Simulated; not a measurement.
# LuSi2Ru2, PBE: a self-consistent calculation at fixed positions

Program: an electronic-structure code (development build), plane waves with its own PAW datasets. The cell matches entry 1538190 of the Crystallography Open Database, at 0.974 times its volume per atom.

## Input

Lengths are in Å, energies in eV and positions fractional. Keys for the starting density, mixing and convergence are left out.

```yaml
crystal:
  lattice:
    - [0.0, 4.098864, 0.0]
    - [4.098864, 0.0, 0.0]
    - [2.049432, 2.049432, -4.666512]
  atoms:
    - { symbol: Lu, position: [0.0, 0.0, 0.0] }
    - { symbol: Si, position: [0.378, 0.378, 0.244] }
    - { symbol: Si, position: [0.622, 0.622, 0.756] }
    - { symbol: Ru, position: [0.75, 0.25, 0.5] }
    - { symbol: Ru, position: [0.25, 0.75, 0.5] }
kpoints:
  mp_grid: { grid: [5, 5, 4], shift: [0.5, 0.5, 0.0] }
magnetization:
  spin_polarized: false
scf:
  occupations: { method: fermi_dirac }
  lower_state_search: "off"
hamiltonian:
  pseudopotentials: { kind: paw }
  xc: pbe
basis:
  ecutwfc: 420
```

## Result

- Free energy: -27765.6018 eV per cell, -5553.1204 eV per atom (its zero depends on the PAW datasets)
- Energy extrapolated to zero smearing: -27765.5604 eV per cell
- Valence electrons: 65
- k-points at the start of the run: 33
- Spin: not polarised

Electrons near each atom are the smooth valence density's integral over a sphere (radii in Å: Lu 1.40, Si 1.40, Ru 1.40). The spheres may overlap, only waves up to 11 Å⁻¹ are summed, and the values aren't ionic charges.

| Atom | Electrons |
|---|---|
| Lu 1 | 22.87 |
| Si 2 | 4.16 |
| Si 3 | 4.16 |
| Ru 4 | 15.55 |
| Ru 5 | 15.55 |

Long-wave Fourier components of the smooth valence density, as its integral over the cell times exp(-iG·r), in electrons:

| h k l | d, Å | Re | Im |
|---|---|---|---|
| 0 0 1 | 4.667 | -4.74 | 0.00 |
| 0 1 0 | 3.753 | 16.6 | 0.00 |
| 0 1 1 | 3.753 | 16.6 | 0.00 |
| 1 0 0 | 3.753 | 16.6 | 0.00 |
| 1 0 1 | 3.753 | 16.6 | 0.00 |
| 1 1 1 | 2.898 | 0.05 | 0.00 |
| 1 -1 0 | 2.898 | 0.05 | 0.00 |
| 0 1 2 | 2.478 | 15.8 | 0.00 |
| 0 1 -1 | 2.478 | 15.8 | 0.00 |
| 1 0 2 | 2.478 | 15.8 | 0.00 |
| 1 0 -1 | 2.478 | 15.8 | 0.00 |
| 1 1 0 | 2.462 | 30.7 | 0.00 |
| 1 1 2 | 2.462 | 30.7 | 0.00 |
| 1 -1 1 | 2.462 | 30.7 | 0.00 |

This state isn't known to be the ground state.
